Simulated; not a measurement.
# SrPd3Al2, r2SCAN with spin-orbit coupling: a self-consistent calculation at fixed positions

Program: an electronic-structure code (development build), plane waves with its own PAW datasets. The cell is a known structure type with other elements put in, then strained and with its atoms displaced. It was generated, and needn't be a real material.

## Input

Lengths are in Å, energies in eV and positions fractional. Keys for the starting density, mixing and convergence are left out.

```yaml
crystal:
  lattice:
    - [5.504622, -0.007209, 0.004275]
    - [-2.758554, 4.895577, 0.014818]
    - [0.00294, 0.013463, 3.827936]
  atoms:
    - { symbol: Sr, position: [0.005293, 0.009752, 0.988626] }
    - { symbol: Pd, position: [0.49136, 0.999827, 0.50177] }
    - { symbol: Pd, position: [0.513839, 0.509532, 0.493834] }
    - { symbol: Pd, position: [0.011316, 0.50882, 0.500542] }
    - { symbol: Al, position: [0.679329, 0.346259, 0.990606] }
    - { symbol: Al, position: [0.338991, 0.680437, 0.996195] }
kpoints:
  mp_grid: { grid: [4, 4, 5], shift: [0.0, 0.0, 0.5] }
magnetization:
  noncollinear: true
  spin_orbit: true
scf:
  occupations: { method: gaussian, width: 0.0687 }
hamiltonian:
  pseudopotentials: { kind: paw_fr }
  xc: r2scan
basis:
  ecutwfc: 500
```

## Result

- Free energy: -25571.4525 eV per cell, -4261.9087 eV per atom (its zero depends on the PAW datasets)
- Energy extrapolated to zero smearing: -25571.4456 eV per cell
- Valence electrons: 70
- k-points at the start of the run: 42
- Spin: spinor wavefunctions, with every site's spin moment under 0.01 μB

Electrons near each atom are the smooth valence density's integral over a sphere (radii in Å: Sr 1.40, Pd 1.40, Al 1.40). The spheres may overlap, only waves up to 11 Å⁻¹ are summed, and the values aren't ionic charges.

| Atom | Electrons |
|---|---|
| Sr 1 | 8.11 |
| Pd 2 | 17.57 |
| Pd 3 | 17.58 |
| Pd 4 | 17.61 |
| Al 5 | 2.52 |
| Al 6 | 2.56 |

Long-wave Fourier components of the smooth valence density, as its integral over the cell times exp(-iG·r), in electrons:

| h k l | d, Å | Re | Im |
|---|---|---|---|
| 0 1 0 | 4.892 | -9.69 | 1.48 |
| 1 -1 0 | 4.803 | -9.75 | -0.83 |
| 1 0 0 | 4.792 | -9.58 | -0.73 |
| 0 0 1 | 3.828 | -32.9 | 0.20 |
| 0 1 1 | 3.025 | 15.9 | -0.75 |
| 0 1 -1 | 3.005 | 15.7 | -2.45 |
| 1 0 1 | 2.998 | 15.8 | 0.99 |
| 1 -1 -1 | 2.996 | 15.7 | 1.19 |
| 1 -1 1 | 2.990 | 15.7 | 0.54 |
| 1 0 -1 | 2.984 | 15.6 | -0.35 |
| 1 -2 0 | 2.809 | -6.19 | -0.04 |
| 1 1 0 | 2.803 | -6.19 | -1.34 |
| 2 -1 0 | 2.752 | -6.11 | 3.30 |
| 0 2 0 | 2.446 | 32.0 | -2.59 |

This state isn't known to be the ground state.
